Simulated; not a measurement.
# Ag2Hg2As2S6, r2SCAN: a self-consistent calculation at fixed positions

Program: an electronic-structure code (development build), plane waves with its own PAW datasets. The cell is a known structure type with other elements put in, at an estimated volume, with no exact symmetry. It was generated, and needn't be a real material.

## Input

Lengths are in Å, energies in eV and positions fractional. Keys for the starting density, mixing and convergence are left out.

```yaml
crystal:
  lattice:
    - [-7.7079211, -0.00794399, 0.03392975]
    - [-1.42672265, -5.64056995, 3.00110787]
    - [-1.41512717, 5.64667616, 3.01801305]
  atoms:
    - { symbol: Ag, position: [0.718333, 0.984734, 0.007454] }
    - { symbol: Ag, position: [0.240949, 0.978325, 0.961789] }
    - { symbol: Hg, position: [0.180964, 0.697351, 0.342577] }
    - { symbol: Hg, position: [0.706681, 0.33205, 0.673361] }
    - { symbol: As, position: [0.714052, 0.694925, 0.398244] }
    - { symbol: As, position: [0.22989, 0.374556, 0.625141] }
    - { symbol: S, position: [0.551664, 0.448001, 0.465418] }
    - { symbol: S, position: [0.098728, 0.404913, 0.395835] }
    - { symbol: S, position: [0.005149, 0.169104, 0.724923] }
    - { symbol: S, position: [0.523729, 0.77633, 0.199468] }
    - { symbol: S, position: [0.604886, 0.989662, 0.698482] }
    - { symbol: S, position: [0.069251, 0.760182, 0.027631] }
kpoints:
  mp_grid: { grid: [3, 4, 4], shift: [0.5, 0.5, 0.0] }
magnetization:
  spin_polarized: false
scf:
  occupations: { method: fermi_dirac }
  lower_state_search: "off"
hamiltonian:
  pseudopotentials: { kind: paw }
  xc: r2scan
basis:
  ecutwfc: 500
```

## Result

- Free energy: -58025.8159 eV per cell, -4835.4847 eV per atom (its zero depends on the PAW datasets)
- Energy extrapolated to zero smearing: -58025.8157 eV per cell
- Valence electrons: 144
- k-points at the start of the run: 24
- Spin: not polarised

Electrons near each atom are the smooth valence density's integral over a sphere (radii in Å: Ag 1.40, Hg 1.40, As 1.40, S 1.32). The spheres may overlap, only waves up to 11 Å⁻¹ are summed, and the values aren't ionic charges.

| Atom | Electrons |
|---|---|
| Ag 1 | 17.97 |
| Ag 2 | 18.06 |
| Hg 3 | 18.65 |
| Hg 4 | 18.71 |
| As 5 | 14.85 |
| As 6 | 14.19 |
| S 7 | 5.44 |
| S 8 | 5.67 |
| S 9 | 5.26 |
| S 10 | 5.29 |
| S 11 | 6.19 |
| S 12 | 5.43 |

Long-wave Fourier components of the smooth valence density, as the integral over the cell of the density times exp(-iG·r), in electrons:

| h k l | d, Å | Re | Im |
|---|---|---|---|
| 1 0 0 | 6.956 | -1.08 | 0.74 |
| 0 1 -1 | 5.644 | 8.44 | 3.02 |
| 0 0 1 | 5.309 | -8.37 | 5.28 |
| 1 0 1 | 5.300 | -8.08 | -5.16 |
| 1 1 0 | 5.299 | 5.07 | 6.24 |
| 0 1 0 | 5.296 | 5.16 | 9.48 |
| 1 1 -1 | 4.389 | -4.47 | -7.50 |
| 1 -1 1 | 4.376 | -2.49 | -2.69 |
| 1 0 -1 | 3.611 | 8.08 | 1.75 |
| 2 1 0 | 3.606 | 1.06 | 2.36 |
| 1 -1 0 | 3.603 | -9.54 | 2.22 |
| 2 0 1 | 3.602 | -5.37 | 2.82 |
| 2 0 0 | 3.478 | -54.8 | -43.9 |
| 1 1 1 | 3.328 | 6.72 | 2.48 |

This state isn't known to be the ground state.
